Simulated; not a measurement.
# MnS3K, r2SCAN: a self-consistent calculation at fixed positions

Program: an electronic-structure code (development build), plane waves with its own PAW datasets. The system is an isolated atom, molecule or cluster in a periodic box.

## Input

Lengths are in Å, energies in eV and positions fractional. Keys for the starting density, mixing and convergence are left out.

```yaml
crystal:
  lattice:
    - [12.072385, 0.0, 0.0]
    - [0.0, 12.072385, 0.0]
    - [0.0, 0.0, 12.072385]
  atoms:
    - { symbol: Mn, position: [0.5, 0.5, 0.5] }
    - { symbol: S, position: [0.390830994, 0.605460185, 0.62456521] }
    - { symbol: S, position: [0.609169006, 0.605460185, 0.37543479] }
    - { symbol: K, position: [0.307151525, 0.349400819, 0.62456521] }
    - { symbol: S, position: [0.609169006, 0.394539815, 0.62456521] }
kpoints:
  mp_grid: { grid: [1, 1, 1], shift: [0.0, 0.0, 0.0] }
magnetization:
  spin_polarized: false
scf:
  occupations: { method: gaussian, width: 0.0427 }
  lower_state_search: "off"
hamiltonian:
  pseudopotentials: { kind: paw }
  xc: r2scan
basis:
  ecutwfc: 500
```

## Result

- Free energy: -8160.2417 eV per cell, -1632.0483 eV per atom (its zero depends on the PAW datasets)
- Energy extrapolated to zero smearing: -8160.2417 eV per cell
- Valence electrons: 42
- k-points at the start of the run: 1
- Spin: not polarised

Electrons near each atom are the smooth valence density's integral over a sphere (radii in Å: Mn 1.40, S 1.32, K 1.40). The spheres may overlap, only waves up to 11 Å⁻¹ are summed, and the values aren't ionic charges.

| Atom | Electrons |
|---|---|
| Mn 1 | 14.08 |
| S 2 | 5.04 |
| S 3 | 4.97 |
| K 4 | 7.78 |
| S 5 | 5.00 |

Long-wave Fourier components of the smooth valence density, as its integral over the cell times exp(-iG·r), in electrons:

| h k l | d, Å | Re | Im |
|---|---|---|---|
| 0 0 1 | 12.072 | -32.8 | 9.87 |
| 0 1 0 | 12.072 | -33.2 | -2.86 |
| 1 0 0 | 12.072 | -31.1 | -3.80 |
| 0 1 1 | 8.537 | 33.5 | -4.36 |
| 0 1 -1 | 8.537 | 19.9 | 8.41 |
| 1 0 1 | 8.537 | 32.8 | -2.39 |
| 1 0 -1 | 8.537 | 17.7 | 7.74 |
| 1 1 0 | 8.537 | 22.4 | 1.17 |
| 1 -1 0 | 8.537 | 29.5 | 1.92 |
| 1 1 1 | 6.970 | -27.2 | 2.87 |
| 1 1 -1 | 6.970 | -11.1 | -4.66 |
| 1 -1 1 | 6.970 | -25.7 | 1.80 |
| 1 -1 -1 | 6.970 | -22.7 | -4.44 |
| 0 0 2 | 6.036 | 13.5 | -12.4 |

This state isn't known to be the ground state.
